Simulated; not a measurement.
# YbHo3N4, r2SCAN +U: a self-consistent calculation at fixed positions

Program: an electronic-structure code (development build), plane waves with its own PAW datasets. The cell is a crystal's, with a point defect. It was generated, and needn't be a real material.

## Input

Lengths are in Å, energies in eV and positions fractional. Keys for the starting density, mixing and convergence are left out.

```yaml
crystal:
  lattice:
    - [-2.454198, -0.028195, 2.487598]
    - [2.394898, -4.823645, 2.484687]
    - [2.46484, 4.837197, 2.44185]
  symmetry: { detect: false, time_reversal: true }
  atoms:
    - { symbol: Yb, position: [0.057672, 0.979247, 0.015824] }
    - { symbol: Ho, position: [0.950241, 0.508636, 0.471693] }
    - { symbol: Ho, position: [0.538671, 0.996111, 0.48117] }
    - { symbol: Ho, position: [0.483577, 0.46768, 0.019517] }
    - { symbol: "N", position: [0.936961, 0.248605, 0.743806] }
    - { symbol: "N", position: [0.986736, 0.720517, 0.239945] }
    - { symbol: "N", position: [0.511791, 0.261307, 0.266518] }
    - { symbol: "N", position: [0.501693, 0.719102, 0.775729] }
kpoints:
  mp_grid: { grid: [5, 3, 3], shift: [0.0, 0.0, 0.0] }
magnetization:
  spin_polarized: false
scf:
  occupations: { method: fermi_dirac }
hamiltonian:
  pseudopotentials: { kind: paw }
  xc: r2scan
  hubbard:
    projectors: all-electron-ortho-atomic
    sites:
      - { species: Ho, l: f, u_eff: 4.23 }
      - { species: Yb, l: f, u_eff: 3.07 }
total_charge: -2
basis:
  ecutwfc: 500
```

## Result

- Free energy: -49305.3928 eV per cell, -6163.1741 eV per atom (its zero depends on the PAW datasets)
- Energy extrapolated to zero smearing: -49305.2800 eV per cell
- Valence electrons: 109
- k-points at the start of the run: 23
- Spin: not polarised

Electrons near each atom are the smooth valence density's integral over a sphere (radii in Å: Yb 1.40, Ho 1.40, N 1.02). The spheres may overlap, only waves up to 11 Å⁻¹ are summed, and the values aren't ionic charges.

| Atom | Electrons |
|---|---|
| Yb 1 | 22.47 |
| Ho 2 | 19.37 |
| Ho 3 | 19.25 |
| Ho 4 | 19.33 |
| N 5 | 4.88 |
| N 6 | 5.05 |
| N 7 | 5.05 |
| N 8 | 4.87 |

Eigenvalues of the Hubbard occupation matrices (for one spin):

- Yb 1 4f: 0.98 0.98 0.98 0.98 0.99 0.99 0.99
- Ho 2 4f: 0.03 0.13 1.00 1.00 1.00 1.00 1.00
- Ho 3 4f: 0.02 0.18 1.00 1.00 1.00 1.00 1.00
- Ho 4 4f: 0.02 0.14 1.00 1.00 1.00 1.00 1.00

Long-wave Fourier components of the smooth valence density, as its integral over the cell times exp(-iG·r), in electrons:

| h k l | d, Å | Re | Im |
|---|---|---|---|
| 0 0 1 | 5.636 | 3.64 | -9.60 |
| 0 1 0 | 5.614 | 1.22 | 0.38 |
| 0 1 -1 | 4.830 | 2.85 | -1.91 |
| 1 0 0 | 3.494 | 1.39 | 2.50 |
| 0 1 1 | 3.460 | 3.05 | 0.81 |
| 1 1 0 | 2.994 | 4.34 | -0.02 |
| 1 0 1 | 2.972 | 1.83 | -15.4 |
| 1 0 -1 | 2.967 | 2.79 | -13.7 |
| 1 -1 0 | 2.939 | 1.35 | -10.7 |
| 0 1 -2 | 2.924 | 6.02 | 2.42 |
| 0 2 -1 | 2.915 | -0.11 | 16.7 |
| 1 1 -1 | 2.853 | 40.1 | -2.90 |
| 0 0 2 | 2.818 | 39.8 | 2.34 |
| 1 -1 1 | 2.809 | 36.8 | -6.66 |

This state isn't known to be the ground state.
